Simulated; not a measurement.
# Ca2H2O8, r2SCAN: a self-consistent calculation at fixed positions

Program: an electronic-structure code (development build), plane waves with its own PAW datasets. The cell is a known structure type with other elements put in, then strained and with its atoms displaced. It was generated, and needn't be a real material.

## Input

Lengths are in Å, energies in eV and positions fractional. Keys for the starting density, mixing and convergence are left out.

```yaml
crystal:
  lattice:
    - [-0.007887, 5.047761, 0.206747]
    - [5.097633, -0.007887, 0.0433]
    - [2.497906, 2.295684, -5.332887]
  atoms:
    - { symbol: Ca, position: [0.902097, 0.630033, 0.746066] }
    - { symbol: Ca, position: [0.121459, 0.357301, 0.243245] }
    - { symbol: H, position: [0.375466, 0.127555, 0.741595] }
    - { symbol: H, position: [0.599081, 0.851139, 0.238905] }
    - { symbol: O, position: [0.226766, 0.366139, 0.580588] }
    - { symbol: O, position: [0.869704, 0.212744, 0.087679] }
    - { symbol: O, position: [0.713212, 0.074052, 0.571216] }
    - { symbol: O, position: [0.582687, 0.703192, 0.054158] }
    - { symbol: O, position: [0.7742, 0.641916, 0.407179] }
    - { symbol: O, position: [0.143029, 0.812534, 0.915975] }
    - { symbol: O, position: [0.321396, 0.941316, 0.435402] }
    - { symbol: O, position: [0.438659, 0.258541, 0.959083] }
kpoints:
  mp_grid: { grid: [4, 4, 4], shift: [0.0, 0.0, 0.0] }
magnetization:
  spin_polarized: false
scf:
  occupations: { method: fermi_dirac, width: 0.0208 }
  lower_state_search: "off"
hamiltonian:
  pseudopotentials: { kind: paw }
  xc: r2scan
basis:
  ecutwfc: 500
```

## Result

- Free energy: -8198.0550 eV per cell, -683.1713 eV per atom (its zero depends on the PAW datasets)
- Energy extrapolated to zero smearing: -8198.0399 eV per cell
- Valence electrons: 70
- k-points at the start of the run: 36
- Spin: not polarised

Electrons near each atom are the smooth valence density's integral over a sphere (radii in Å: Ca 1.40, H 0.66, O 0.95). The spheres may overlap, only waves up to 11 Å⁻¹ are summed, and the values aren't ionic charges.

| Atom | Electrons |
|---|---|
| Ca 1 | 8.66 |
| Ca 2 | 8.74 |
| H 3 | 0.36 |
| H 4 | 0.36 |
| O 5 | 5.31 |
| O 6 | 5.32 |
| O 7 | 5.26 |
| O 8 | 5.28 |
| O 9 | 5.26 |
| O 10 | 5.30 |
| O 11 | 5.27 |
| O 12 | 5.27 |

Long-wave Fourier components of the smooth valence density, as its integral over the cell times exp(-iG·r), in electrons:

| h k l | d, Å | Re | Im |
|---|---|---|---|
| 0 0 1 | 5.444 | 0.70 | -0.70 |
| 1 0 0 | 4.720 | 6.00 | -0.21 |
| 0 1 0 | 4.647 | -4.64 | -1.13 |
| 0 1 1 | 4.586 | -8.24 | 0.26 |
| 1 0 1 | 4.434 | -2.85 | 1.08 |
| 1 -1 0 | 3.590 | -0.02 | -0.63 |
| 1 1 1 | 3.575 | -2.27 | -0.01 |
| 1 1 0 | 3.089 | -13.5 | -0.74 |
| 1 0 -1 | 3.066 | 0.09 | -0.89 |
| 1 -1 -1 | 3.062 | -10.7 | 0.62 |
| 0 1 -1 | 2.981 | 3.18 | -0.87 |
| 1 -1 1 | 2.935 | 13.2 | -3.10 |
| 0 1 2 | 2.932 | -1.67 | 0.76 |
| 1 1 2 | 2.896 | 13.2 | -0.65 |

This state isn't known to be the ground state.
